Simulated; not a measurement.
# Ge8Li4Ca4, r2SCAN: a self-consistent calculation at fixed positions

Program: an electronic-structure code (development build), plane waves with its own PAW datasets. The cell is strained, with displaced atoms. It was generated, and needn't be a real material.

## Input

Lengths are in Å, energies in eV and positions fractional. Keys for the starting density, mixing and convergence are left out.

```yaml
crystal:
  lattice:
    - [7.820942, 0.057552, 0.121989]
    - [0.028027, 3.79007, -0.043154]
    - [0.162803, -0.118262, 10.454153]
  atoms:
    - { symbol: Ge, position: [0.658826, 0.216498, 0.689685] }
    - { symbol: Ge, position: [0.848873, 0.728805, 0.178091] }
    - { symbol: Ge, position: [0.157735, 0.288586, 0.820644] }
    - { symbol: Ge, position: [0.354235, 0.713219, 0.317482] }
    - { symbol: Li, position: [0.984371, 0.257929, 0.620221] }
    - { symbol: Li, position: [0.499814, 0.791942, 0.110341] }
    - { symbol: Li, position: [0.497239, 0.273733, 0.85797] }
    - { symbol: Li, position: [0.024984, 0.703622, 0.38343] }
    - { symbol: Ge, position: [0.246176, 0.295399, 0.431807] }
    - { symbol: Ge, position: [0.264074, 0.767317, 0.946271] }
    - { symbol: Ge, position: [0.758365, 0.202465, 0.068045] }
    - { symbol: Ge, position: [0.787681, 0.67571, 0.570844] }
    - { symbol: Ca, position: [0.119078, 0.19499, 0.127377] }
    - { symbol: Ca, position: [0.345387, 0.767567, 0.651923] }
    - { symbol: Ca, position: [0.612717, 0.25067, 0.373926] }
    - { symbol: Ca, position: [0.843943, 0.748361, 0.867946] }
kpoints:
  mp_grid: { grid: [3, 5, 2], shift: [0.0, 0.0, 0.5] }
magnetization:
  spin_polarized: false
scf:
  occupations: { method: fermi_dirac, width: 0.1314 }
  lower_state_search: "off"
hamiltonian:
  pseudopotentials: { kind: paw }
  xc: r2scan
basis:
  ecutwfc: 500
```

## Result

- Free energy: -42536.8603 eV per cell, -2658.5538 eV per atom (its zero depends on the PAW datasets)
- Energy extrapolated to zero smearing: -42536.7265 eV per cell
- Valence electrons: 164
- k-points at the start of the run: 15
- Spin: not polarised

Electrons near each atom are the smooth valence density's integral over a sphere (radii in Å: Ge 1.40, Li 1.40, Ca 1.40). The spheres may overlap, only waves up to 11 Å⁻¹ are summed, and the values aren't ionic charges.

| Atom | Electrons |
|---|---|
| Ge 1 | 13.22 |
| Ge 2 | 13.23 |
| Ge 3 | 13.16 |
| Ge 4 | 13.32 |
| Li 5 | 2.99 |
| Li 6 | 2.86 |
| Li 7 | 3.07 |
| Li 8 | 2.90 |
| Ge 9 | 13.29 |
| Ge 10 | 13.16 |
| Ge 11 | 13.28 |
| Ge 12 | 13.14 |
| Ca 13 | 8.56 |
| Ca 14 | 8.48 |
| Ca 15 | 8.48 |
| Ca 16 | 8.52 |

Long-wave Fourier components of the smooth valence density, as its integral over the cell times exp(-iG·r), in electrons:

| h k l | d, Å | Re | Im |
|---|---|---|---|
| 0 0 1 | 10.448 | 2.35 | 0.99 |
| 1 0 0 | 7.817 | 2.32 | -0.45 |
| 1 0 1 | 6.356 | 14.5 | 1.32 |
| 1 0 -1 | 6.167 | 17.3 | 0.93 |
| 0 0 2 | 5.224 | -2.30 | -0.80 |
| 1 0 2 | 4.408 | 45.2 | -8.45 |
| 1 0 -2 | 4.282 | -37.0 | 6.18 |
| 2 0 0 | 3.909 | -53.1 | 7.54 |
| 0 1 0 | 3.789 | -5.51 | 0.03 |
| 2 0 1 | 3.699 | 12.1 | -6.45 |
| 2 0 -1 | 3.624 | -17.3 | 4.76 |
| 0 1 -1 | 3.589 | 2.34 | 2.16 |
| 0 1 1 | 3.536 | 20.4 | 2.70 |
| 0 0 3 | 3.483 | 2.89 | -6.70 |

This state isn't known to be the ground state.
